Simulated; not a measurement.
# As2Y2, a composed functional: a self-consistent calculation at fixed positions

Program: an electronic-structure code (development build), plane waves with its own PAW datasets. The cell is a crystal's, with a point defect. It was generated, and needn't be a real material.

## Input

Lengths are in Å, energies in eV and positions fractional. Keys for the starting density, mixing and convergence are left out.

```yaml
crystal:
  lattice:
    - [-2.913891, -0.010354, 2.97554]
    - [3.012813, 0.026316, 3.074463]
    - [0.03667, 5.973282, 0.015962]
  atoms:
    - { symbol: As, position: [0.972915, 0.058179, 0.999467] }
    - { symbol: "Y", position: [0.50454, 0.515653, 0.500342] }
    - { symbol: "Y", position: [0.016194, 0.01146, 0.500686] }
    - { symbol: As, position: [0.518964, 0.540093, 0.010147] }
kpoints:
  mp_grid: { grid: [4, 4, 3], shift: [0.5, 0.5, 0.5] }
magnetization:
  spin_polarized: false
scf:
  occupations: { method: methfessel_paxton, width: 0.0328 }
  lower_state_search: "off"
hamiltonian:
  pseudopotentials: { kind: paw }
  xc: { exchange: r2scan, correlation: pbe }
basis:
  ecutwfc: 500
```

## Result

- Free energy: -17445.3211 eV per cell, -4361.3303 eV per atom (its zero depends on the PAW datasets)
- Energy extrapolated to zero smearing: -17445.3211 eV per cell
- Valence electrons: 52
- k-points at the start of the run: 24
- Spin: not polarised

Electrons near each atom are the smooth valence density's integral over a sphere (radii in Å: As 1.40, Y 1.40). The spheres may overlap, only waves up to 11 Å⁻¹ are summed, and the values aren't ionic charges.

| Atom | Electrons |
|---|---|
| As 1 | 13.84 |
| Y 2 | 9.01 |
| Y 3 | 9.01 |
| As 4 | 13.84 |

Long-wave Fourier components of the smooth valence density, as its integral over the cell times exp(-iG·r), in electrons:

| h k l | d, Å | Re | Im |
|---|---|---|---|
| 0 0 1 | 5.973 | 9.17 | -0.75 |
| 0 1 0 | 4.303 | -0.41 | -1.12 |
| 1 0 0 | 4.164 | -0.13 | 2.94 |
| 0 1 1 | 3.512 | -0.18 | -0.62 |
| 0 1 -1 | 3.471 | -0.56 | -2.08 |
| 1 0 -1 | 3.424 | -0.11 | 2.80 |
| 1 0 1 | 3.408 | 0.05 | 4.28 |
| 1 1 0 | 3.024 | 29.6 | -7.19 |
| 0 0 2 | 2.986 | 30.3 | -1.25 |
| 1 -1 0 | 2.962 | 28.6 | 6.67 |
| 1 1 1 | 2.703 | 8.69 | -4.32 |
| 1 1 -1 | 2.692 | 9.09 | -3.32 |
| 1 -1 -1 | 2.667 | 8.20 | 6.29 |
| 1 -1 1 | 2.641 | 8.28 | 5.17 |

This state isn't known to be the ground state.
